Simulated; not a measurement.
# InGaTe3, LDA with spin-orbit coupling: a self-consistent calculation at fixed positions

Program: an electronic-structure code (development build), plane waves with its own PAW datasets. The cell is a known structure type with other elements put in, at an estimated volume, with no exact symmetry. It was generated, and needn't be a real material.

## Input

Lengths are in Å, energies in eV and positions fractional. Keys for the starting density, mixing and convergence are left out.

```yaml
crystal:
  lattice:
    - [3.32597838, 6.18511988, -0.32611794]
    - [-3.51357433, 6.29342823, -0.12141722]
    - [-0.20641685, -0.26054931, 7.14184376]
  atoms:
    - { symbol: In, position: [0.334242, 0.354733, 0.49979] }
    - { symbol: Ga, position: [0.0028, 0.030891, 0.34272] }
    - { symbol: Te, position: [0.006851, 0.645235, 0.256314] }
    - { symbol: Te, position: [0.350924, 0.983656, 0.234147] }
    - { symbol: Te, position: [0.646103, 0.347504, 0.216903] }
kpoints:
  mp_grid: { grid: [3, 3, 3], shift: [0.0, 0.0, 0.0] }
magnetization:
  noncollinear: true
  spin_orbit: true
scf:
  occupations: { method: methfessel_paxton, width: 0.0583 }
hamiltonian:
  pseudopotentials: { kind: paw_fr }
  xc: lda
basis:
  ecutwfc: 420
```

## Result

- Free energy: -29653.1603 eV per cell, -5930.6321 eV per atom (its zero depends on the PAW datasets)
- Energy extrapolated to zero smearing: -29653.1598 eV per cell
- Valence electrons: 74
- k-points at the start of the run: 14
- Spin: spinor wavefunctions, with every site's spin moment under 0.01 μB

Electrons near each atom are the smooth valence density's integral over a sphere (radii in Å: In 1.40, Ga 1.40, Te 1.40). The spheres may overlap, only waves up to 11 Å⁻¹ are summed, and the values aren't ionic charges.

| Atom | Electrons |
|---|---|
| In 1 | 11.39 |
| Ga 2 | 12.06 |
| Te 3 | 14.05 |
| Te 4 | 14.05 |
| Te 5 | 14.07 |

Long-wave Fourier components of the smooth valence density, as its integral over the cell times exp(-iG·r), in electrons:

| h k l | d, Å | Re | Im |
|---|---|---|---|
| 0 0 1 | 7.118 | -14.2 | -52.6 |
| 1 1 0 | 6.224 | 5.99 | 7.80 |
| 0 1 0 | 6.074 | 1.96 | -9.92 |
| 1 0 0 | 5.902 | 3.19 | -10.3 |
| 1 1 -1 | 4.867 | 2.20 | -1.89 |
| 1 0 -1 | 4.752 | -2.58 | 16.7 |
| 0 1 1 | 4.662 | -0.24 | 0.06 |
| 0 1 -1 | 4.580 | 0.96 | 13.1 |
| 1 1 1 | 4.523 | -1.74 | -16.8 |
| 1 0 1 | 4.361 | -4.55 | 2.77 |
| 1 2 0 | 3.601 | 3.91 | -35.5 |
| 0 0 2 | 3.559 | -26.3 | 3.68 |
| 2 1 0 | 3.494 | 1.23 | 23.3 |
| 1 -1 0 | 3.414 | 0.88 | -22.8 |

This state isn't known to be the ground state.
